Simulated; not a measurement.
# Ni4Y2, PBE: a self-consistent calculation at fixed positions

Program: an electronic-structure code (development build), plane waves with its own PAW datasets. The cell matches entry 1538213 of the Crystallography Open Database, at 0.990 times its volume per atom.

## Input

Lengths are in Å, energies in eV and positions fractional. Keys for the starting density, mixing and convergence are left out.

```yaml
crystal:
  lattice:
    - [0.0, 3.578744, 3.578744]
    - [3.578744, 0.0, 3.578744]
    - [3.578744, 3.578744, 0.0]
  atoms:
    - { symbol: Ni, position: [0.625, 0.625, 0.625] }
    - { symbol: Ni, position: [0.125, 0.625, 0.625] }
    - { symbol: Ni, position: [0.625, 0.625, 0.125] }
    - { symbol: Ni, position: [0.625, 0.125, 0.625] }
    - { symbol: "Y", position: [0.0, 0.0, 0.0] }
    - { symbol: "Y", position: [0.25, 0.25, 0.25] }
kpoints:
  mp_grid: { grid: [4, 4, 4], shift: [0.0, 0.0, 0.0] }
magnetization:
  spin_polarized: false
scf:
  occupations: { method: fermi_dirac }
  lower_state_search: "off"
hamiltonian:
  pseudopotentials: { kind: paw }
  xc: pbe
basis:
  ecutwfc: 420
```

## Result

- Free energy: -31058.8503 eV per cell, -5176.4750 eV per atom (its zero depends on the PAW datasets)
- Energy extrapolated to zero smearing: -31058.7817 eV per cell
- Valence electrons: 94
- k-points at the start of the run: 8
- Spin: not polarised

Electrons near each atom are the smooth valence density's integral over a sphere (radii in Å: Ni 1.38, Y 1.40). The spheres may overlap, only waves up to 11 Å⁻¹ are summed, and the values aren't ionic charges.

| Atom | Electrons |
|---|---|
| Ni 1 | 17.80 |
| Ni 2 | 17.80 |
| Ni 3 | 17.80 |
| Ni 4 | 17.80 |
| Y 5 | 9.04 |
| Y 6 | 9.04 |

Long-wave Fourier components of the smooth valence density, as its integral over the cell times exp(-iG·r), in electrons:

| h k l | d, Å | Re | Im |
|---|---|---|---|
| 1 1 1 | 4.132 | -14.7 | -14.7 |
| 0 0 1 | 4.132 | -14.7 | 14.7 |
| 0 1 0 | 4.132 | -14.7 | 14.7 |
| 1 0 0 | 4.132 | -14.7 | 14.7 |
| 1 1 2 | 2.531 | 8.39 | 0.00 |
| 1 2 1 | 2.531 | 8.39 | 0.00 |
| 1 -1 0 | 2.531 | 8.39 | 0.00 |
| 2 1 1 | 2.531 | 8.39 | 0.00 |
| 0 1 -1 | 2.531 | 8.39 | 0.00 |
| 1 0 -1 | 2.531 | 8.39 | 0.00 |
| 0 1 2 | 2.158 | 19.0 | 19.0 |
| 0 2 1 | 2.158 | 19.0 | 19.0 |
| 1 0 2 | 2.158 | 19.0 | 19.0 |
| 1 2 0 | 2.158 | 19.0 | 19.0 |

This state isn't known to be the ground state.
